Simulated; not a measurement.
# Ho4Ge4Mn4, PBE: a self-consistent calculation at fixed positions

Program: an electronic-structure code (development build), plane waves with its own PAW datasets. The cell is a known structure type with other elements put in, then strained and with its atoms displaced. It was generated, and needn't be a real material.

## Input

Lengths are in Å, energies in eV and positions fractional. Keys for the starting density, mixing and convergence are left out.

```yaml
crystal:
  lattice:
    - [6.990316, -0.029138, -0.044445]
    - [-0.017025, 4.091066, -0.020161]
    - [-0.051041, -0.039624, 7.968779]
  atoms:
    - { symbol: Ho, position: [0.515975, 0.248063, 0.309652] }
    - { symbol: Ho, position: [0.978839, 0.763564, 0.824419] }
    - { symbol: Ho, position: [0.031387, 0.251964, 0.177693] }
    - { symbol: Ho, position: [0.48697, 0.73752, 0.690581] }
    - { symbol: Ge, position: [0.763182, 0.262624, 0.622261] }
    - { symbol: Ge, position: [0.724966, 0.742915, 0.123017] }
    - { symbol: Ge, position: [0.277931, 0.262285, 0.867873] }
    - { symbol: Ge, position: [0.236787, 0.74235, 0.375445] }
    - { symbol: Mn, position: [0.157009, 0.270625, 0.543926] }
    - { symbol: Mn, position: [0.355766, 0.726422, 0.056968] }
    - { symbol: Mn, position: [0.648808, 0.248031, 0.943514] }
    - { symbol: Mn, position: [0.846355, 0.758422, 0.427013] }
kpoints:
  mp_grid: { grid: [3, 5, 3], shift: [0.5, 0.5, 0.0] }
magnetization:
  spin_polarized: false
scf:
  occupations: { method: fermi_dirac }
  lower_state_search: "off"
hamiltonian:
  pseudopotentials: { kind: paw }
  xc: pbe
basis:
  ecutwfc: 420
```

## Result

- Free energy: -78045.2797 eV per cell, -6503.7733 eV per atom (its zero depends on the PAW datasets)
- Energy extrapolated to zero smearing: -78043.7876 eV per cell
- Valence electrons: 200
- k-points at the start of the run: 23
- Spin: not polarised

Electrons near each atom are the smooth valence density's integral over a sphere (radii in Å: Ho 1.40, Ge 1.40, Mn 1.40). The spheres may overlap, only waves up to 11 Å⁻¹ are summed, and the values aren't ionic charges.

| Atom | Electrons |
|---|---|
| Ho 1 | 19.03 |
| Ho 2 | 18.98 |
| Ho 3 | 19.00 |
| Ho 4 | 19.04 |
| Ge 5 | 13.05 |
| Ge 6 | 13.17 |
| Ge 7 | 13.14 |
| Ge 8 | 13.15 |
| Mn 9 | 14.37 |
| Mn 10 | 14.43 |
| Mn 11 | 14.43 |
| Mn 12 | 14.33 |

Long-wave Fourier components of the smooth valence density, as the integral over the cell of the density times exp(-iG·r), in electrons:

| h k l | d, Å | Re | Im |
|---|---|---|---|
| 0 0 1 | 7.968 | 2.81 | -2.17 |
| 1 0 0 | 6.990 | -3.79 | -0.74 |
| 1 0 -1 | 5.288 | -2.87 | 2.35 |
| 1 0 1 | 5.221 | -5.86 | -0.55 |
| 0 1 0 | 4.091 | -5.33 | -0.13 |
| 0 0 2 | 3.984 | -7.17 | 3.47 |
| 0 1 -1 | 3.654 | 9.40 | 1.80 |
| 0 1 1 | 3.624 | -8.61 | 0.80 |
| 1 -1 0 | 3.544 | 5.41 | 3.16 |
| 1 1 0 | 3.518 | -0.05 | 3.89 |
| 2 0 0 | 3.495 | 2.32 | -1.64 |
| 1 0 -2 | 3.481 | -8.75 | -2.53 |
| 1 0 2 | 3.442 | 14.7 | 1.92 |
| 1 -1 1 | 3.240 | 0.30 | -0.01 |

This state isn't known to be the ground state. Spin polarisation was switched off, and a magnetic state may lie much lower.
